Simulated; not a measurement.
# BaGaHSn, PBE: a self-consistent calculation at fixed positions

Program: an electronic-structure code (development build), plane waves with its own PAW datasets. The cell is a slab in vacuum. It was generated, and needn't be a real material.

## Input

Lengths are in Å, energies in eV and positions fractional. Keys for the starting density, mixing and convergence are left out.

```yaml
crystal:
  lattice:
    - [4.603438, 0.0, 0.0]
    - [-0.08771, 5.39795, 0.0]
    - [0.0, 0.0, 19.64686911]
  atoms:
    - { symbol: Ba, position: [0.620765, 0.995735, 0.56736109] }
    - { symbol: Ga, position: [0.108181, 0.545461, 0.5012872] }
    - { symbol: H, position: [0.077278, 0.86101, 0.50409089] }
    - { symbol: Sn, position: [0.575931, 0.433931, 0.43263891] }
kpoints:
  mp_grid: { grid: [4, 4, 1], shift: [0.0, 0.5, 0.0] }
magnetization:
  spin_polarized: false
scf:
  occupations: { method: fermi_dirac }
  lower_state_search: "off"
hamiltonian:
  pseudopotentials: { kind: paw }
  xc: pbe
efield:
  axis: 3
  dipole_correction: true
  amplitude: 0.091
basis:
  ecutwfc: 420
```

## Result

- Free energy: -15771.9470 eV per cell, -3942.9867 eV per atom (its zero depends on the PAW datasets)
- Energy extrapolated to zero smearing: -15771.8960 eV per cell
- Valence electrons: 38
- k-points at the start of the run: 8
- Spin: not polarised

Electrons near each atom are the smooth valence density's integral over a sphere (radii in Å: Ba 1.40, Ga 1.40, H 0.66, Sn 1.40). The spheres may overlap, only waves up to 11 Å⁻¹ are summed, and the values aren't ionic charges.

| Atom | Electrons |
|---|---|
| Ba 1 | 7.33 |
| Ga 2 | 12.00 |
| H 3 | 0.65 |
| Sn 4 | 12.16 |

Long-wave Fourier components of the smooth valence density, as the integral over the cell of the density times exp(-iG·r), in electrons:

| h k l | d, Å | Re | Im |
|---|---|---|---|
| 0 0 1 | 19.647 | -35.3 | -1.66 |
| 0 0 2 | 9.823 | 28.1 | 3.12 |
| 0 0 3 | 6.549 | -18.9 | -4.05 |
| 0 1 0 | 5.398 | -14.3 | -0.55 |
| 0 1 1 | 5.205 | 11.8 | 6.87 |
| 0 1 -1 | 5.205 | 15.9 | -6.57 |
| 0 0 4 | 4.912 | 10.0 | 4.19 |
| 0 1 2 | 4.731 | -9.04 | -10.7 |
| 0 1 -2 | 4.731 | -16.1 | 12.6 |
| 1 0 0 | 4.603 | -4.50 | 1.69 |
| 1 0 1 | 4.481 | 3.66 | 1.44 |
| 1 0 -1 | 4.481 | 2.72 | -3.12 |
| 1 0 2 | 4.168 | -0.59 | -5.53 |
| 1 0 -2 | 4.168 | 1.22 | 2.66 |

This state isn't known to be the ground state.
